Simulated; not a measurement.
# S2Ni2Ce2O2, PBE: a self-consistent calculation at fixed positions

Program: an electronic-structure code (development build), plane waves with its own PAW datasets. The cell is a known structure type with other elements put in, at an estimated volume. It was generated, and needn't be a real material.

## Input

Lengths are in Å, energies in eV and positions fractional. Keys for the starting density, mixing and convergence are left out.

```yaml
crystal:
  lattice:
    - [3.82958126, 0.0, 0.0]
    - [0.0, 3.82958126, 0.0]
    - [0.0, 0.0, 8.14913609]
  atoms:
    - { symbol: S, position: [0.25, 0.25, 0.67] }
    - { symbol: S, position: [0.75, 0.75, 0.33] }
    - { symbol: Ni, position: [0.25, 0.75, 0.5] }
    - { symbol: Ni, position: [0.75, 0.25, 0.5] }
    - { symbol: Ce, position: [0.25, 0.25, 0.1508] }
    - { symbol: Ce, position: [0.75, 0.75, 0.8492] }
    - { symbol: O, position: [0.25, 0.75, 0.0] }
    - { symbol: O, position: [0.75, 0.25, 0.0] }
kpoints:
  mp_grid: { grid: [5, 5, 3], shift: [0.5, 0.5, 0.0] }
magnetization:
  spin_polarized: true
scf:
  occupations: { method: fermi_dirac }
hamiltonian:
  pseudopotentials: { kind: paw }
  xc: pbe
basis:
  ecutwfc: 420
```

## Result

- Free energy: -27780.8292 eV per cell, -3472.6037 eV per atom (its zero depends on the PAW datasets)
- Energy extrapolated to zero smearing: -27780.6767 eV per cell
- Valence electrons: 84
- k-points at the start of the run: 12
- Spin: collinear
- Total spin moment of the cell: about 0.0 μB

Electrons near each atom are the smooth valence density's integral over a sphere (radii in Å: S 1.32, Ni 1.38, Ce 1.40, O 0.95). The spheres may overlap, only waves up to 11 Å⁻¹ are summed, and the values aren't ionic charges. The spin moments are the program's own, from other spheres that don't overlap.

| Atom | Electrons | Spin moment, μB |
|---|---|---|
| S 1 | 5.50 | 0.04 |
| S 2 | 5.50 | 0.04 |
| Ni 3 | 17.78 | 0.31 |
| Ni 4 | 17.78 | 0.31 |
| Ce 5 | 9.48 | -0.31 |
| Ce 6 | 9.48 | -0.31 |
| O 7 | 5.78 | 0.01 |
| O 8 | 5.78 | 0.01 |

Long-wave Fourier components of the smooth valence density, as its integral over the cell times exp(-iG·r), in electrons:

| h k l | d, Å | Re | Im |
|---|---|---|---|
| 0 0 1 | 8.149 | -16.0 | 0.00 |
| 0 0 2 | 4.075 | 32.4 | 0.00 |
| 0 1 1 | 3.466 | -3.57 | 0.00 |
| 0 1 -1 | 3.466 | 3.57 | 0.00 |
| 1 0 1 | 3.466 | -3.57 | 0.00 |
| 1 0 -1 | 3.466 | 3.57 | 0.00 |
| 0 1 2 | 2.791 | -11.4 | 0.00 |
| 0 1 -2 | 2.791 | 11.4 | 0.00 |
| 1 0 2 | 2.791 | -11.4 | 0.00 |
| 1 0 -2 | 2.791 | 11.4 | 0.00 |
| 0 0 3 | 2.716 | -20.4 | 0.00 |
| 1 1 0 | 2.708 | 22.4 | 0.00 |
| 1 -1 0 | 2.708 | -22.4 | 0.00 |
| 1 1 1 | 2.570 | -19.2 | 0.00 |

This state isn't known to be the ground state. An open f shell has many self-consistent states, and a run often ends in a higher one.
